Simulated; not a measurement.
# Cl11Hf2VRe, r2SCAN +U: a self-consistent calculation at fixed positions

Program: an electronic-structure code (development build), plane waves with its own PAW datasets. The cell is a known structure type with other elements put in, then strained and with its atoms displaced. It was generated, and needn't be a real material.

## Input

Lengths are in Å, energies in eV and positions fractional. Keys for the starting density, mixing and convergence are left out.

```yaml
crystal:
  lattice:
    - [5.6093, 4.23512, 0.030366]
    - [5.431224, -3.995234, -0.016151]
    - [4.116006, 0.041855, -8.697498]
  atoms:
    - { symbol: Cl, position: [0.230598, 0.262154, 0.898864] }
    - { symbol: Cl, position: [0.716154, 0.726004, 0.103355] }
    - { symbol: Hf, position: [0.516323, 0.53205, 0.726134] }
    - { symbol: Hf, position: [0.514653, 0.493655, 0.223322] }
    - { symbol: V, position: [0.996002, 0.005079, 0.502571] }
    - { symbol: Cl, position: [0.498327, 0.497894, 0.477655] }
    - { symbol: Cl, position: [0.24037, 0.78429, 0.70007] }
    - { symbol: Cl, position: [0.192301, 0.803815, 0.298178] }
    - { symbol: Cl, position: [0.759445, 0.192787, 0.33625] }
    - { symbol: Cl, position: [0.798535, 0.222934, 0.683567] }
    - { symbol: Cl, position: [0.324237, 0.63354, 0.013554] }
    - { symbol: Cl, position: [0.684949, 0.357392, 0.997339] }
    - { symbol: Re, position: [0.018751, 0.007638, 0.988666] }
    - { symbol: Cl, position: [0.25491, 0.301376, 0.340093] }
    - { symbol: Cl, position: [0.748232, 0.772949, 0.636967] }
kpoints:
  mp_grid: { grid: [3, 3, 2], shift: [0.0, 0.5, 0.0] }
magnetization:
  spin_polarized: false
scf:
  occupations: { method: gaussian, width: 0.0186 }
  lower_state_search: "off"
hamiltonian:
  pseudopotentials: { kind: paw }
  xc: r2scan
  hubbard:
    projectors: all-electron-ortho-atomic
    sites: [{ species: V, l: d, u_eff: 5.8 }]
basis:
  ecutwfc: 500
```

## Result

- Free energy: -57193.1810 eV per cell, -3812.8787 eV per atom (its zero depends on the PAW datasets)
- Energy extrapolated to zero smearing: -57193.1790 eV per cell
- Valence electrons: 157
- k-points at the start of the run: 10
- Spin: not polarised

Electrons near each atom are the smooth valence density's integral over a sphere (radii in Å: Cl 1.28, Hf 1.40, V 1.40, Re 1.40). The spheres may overlap, only waves up to 11 Å⁻¹ are summed, and the values aren't ionic charges.

| Atom | Electrons |
|---|---|
| Cl 1 | 6.28 |
| Cl 2 | 6.40 |
| Hf 3 | 23.94 |
| Hf 4 | 24.29 |
| V 5 | 11.87 |
| Cl 6 | 6.37 |
| Cl 7 | 6.40 |
| Cl 8 | 6.24 |
| Cl 9 | 6.33 |
| Cl 10 | 6.31 |
| Cl 11 | 6.27 |
| Cl 12 | 6.30 |
| Re 13 | 13.09 |
| Cl 14 | 6.35 |
| Cl 15 | 6.33 |

Eigenvalues of the Hubbard occupation matrices (for one spin):

- V 5 3d: 0.02 0.06 0.07 0.82 0.95

Long-wave Fourier components of the smooth valence density, as its integral over the cell times exp(-iG·r), in electrons:

| h k l | d, Å | Re | Im |
|---|---|---|---|
| 0 0 1 | 8.702 | 1.26 | -0.57 |
| 1 0 0 | 6.488 | -29.2 | 3.33 |
| 0 1 0 | 6.214 | -31.1 | 2.50 |
| 1 0 1 | 6.036 | -3.25 | -1.24 |
| 0 1 1 | 5.875 | -10.6 | 3.13 |
| 1 1 1 | 5.445 | 4.85 | -5.78 |
| 1 1 0 | 4.989 | 80.8 | -8.95 |
| 1 0 -1 | 4.638 | 2.17 | -6.50 |
| 0 1 -1 | 4.507 | 2.28 | -3.49 |
| 0 0 2 | 4.351 | -17.8 | -10.8 |
| 1 1 2 | 4.316 | -23.5 | -5.78 |
| 1 0 2 | 4.169 | 65.3 | 13.2 |
| 0 1 2 | 4.136 | 64.9 | 6.99 |
| 1 -1 0 | 4.112 | 63.2 | 2.59 |

This state isn't known to be the ground state.
